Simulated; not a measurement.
# V4Ir4, r2SCAN with spin-orbit coupling: a self-consistent calculation at fixed positions

Program: an electronic-structure code (development build), plane waves with its own PAW datasets. The cell is a known structure type with other elements put in, at an estimated volume. It was generated, and needn't be a real material.

## Input

Lengths are in Å, energies in eV and positions fractional. Keys for the starting density, mixing and convergence are left out.

```yaml
crystal:
  lattice:
    - [5.351763, 0.0, 0.0]
    - [0.0, 3.091852, 0.0]
    - [0.0, 0.0, 6.040232]
  atoms:
    - { symbol: V, position: [0.19, 0.25, 0.57] }
    - { symbol: V, position: [0.31, 0.75, 0.07] }
    - { symbol: V, position: [0.69, 0.25, 0.93] }
    - { symbol: V, position: [0.81, 0.75, 0.43] }
    - { symbol: Ir, position: [0.005, 0.25, 0.2] }
    - { symbol: Ir, position: [0.495, 0.75, 0.7] }
    - { symbol: Ir, position: [0.505, 0.25, 0.3] }
    - { symbol: Ir, position: [0.995, 0.75, 0.8] }
kpoints:
  mp_grid: { grid: [4, 6, 3], shift: [0.5, 0.5, 0.5] }
magnetization:
  noncollinear: true
  spin_orbit: true
scf:
  occupations: { method: fermi_dirac }
hamiltonian:
  pseudopotentials: { kind: paw_fr }
  xc: r2scan
basis:
  ecutwfc: 500
```

## Result

- Free energy: -59356.5146 eV per cell, -7419.5643 eV per atom (its zero depends on the PAW datasets)
- Energy extrapolated to zero smearing: -59356.3691 eV per cell
- Valence electrons: 120
- k-points at the start of the run: 12
- Spin: spinor wavefunctions, with every site's spin moment under 0.01 μB

Electrons near each atom are the smooth valence density's integral over a sphere (radii in Å: V 1.40, Ir 1.40). The spheres may overlap, only waves up to 11 Å⁻¹ are summed, and the values aren't ionic charges.

| Atom | Electrons |
|---|---|
| V 1 | 13.44 |
| V 2 | 13.44 |
| V 3 | 13.44 |
| V 4 | 13.44 |
| Ir 5 | 16.81 |
| Ir 6 | 16.81 |
| Ir 7 | 16.81 |
| Ir 8 | 16.81 |

Long-wave Fourier components of the smooth valence density, as the integral over the cell of the density times exp(-iG·r), in electrons:

| h k l | d, Å | Re | Im |
|---|---|---|---|
| 1 0 1 | 4.006 | 2.06 | 0.00 |
| 1 0 -1 | 4.006 | 2.06 | 0.00 |
| 0 0 2 | 3.020 | -11.1 | 0.00 |
| 0 1 1 | 2.752 | -21.4 | 0.00 |
| 0 1 -1 | 2.752 | 21.4 | 0.00 |
| 2 0 0 | 2.676 | 13.1 | 0.00 |
| 1 0 2 | 2.630 | -22.2 | 0.00 |
| 1 0 -2 | 2.630 | 22.2 | 0.00 |
| 1 1 1 | 2.447 | 23.5 | 0.00 |
| 1 1 -1 | 2.447 | 23.5 | 0.00 |
| 1 -1 1 | 2.447 | -23.5 | 0.00 |
| 1 -1 -1 | 2.447 | -23.5 | 0.00 |
| 2 0 1 | 2.447 | 6.37 | 0.00 |
| 2 0 -1 | 2.447 | -6.37 | 0.00 |

This state isn't known to be the ground state.
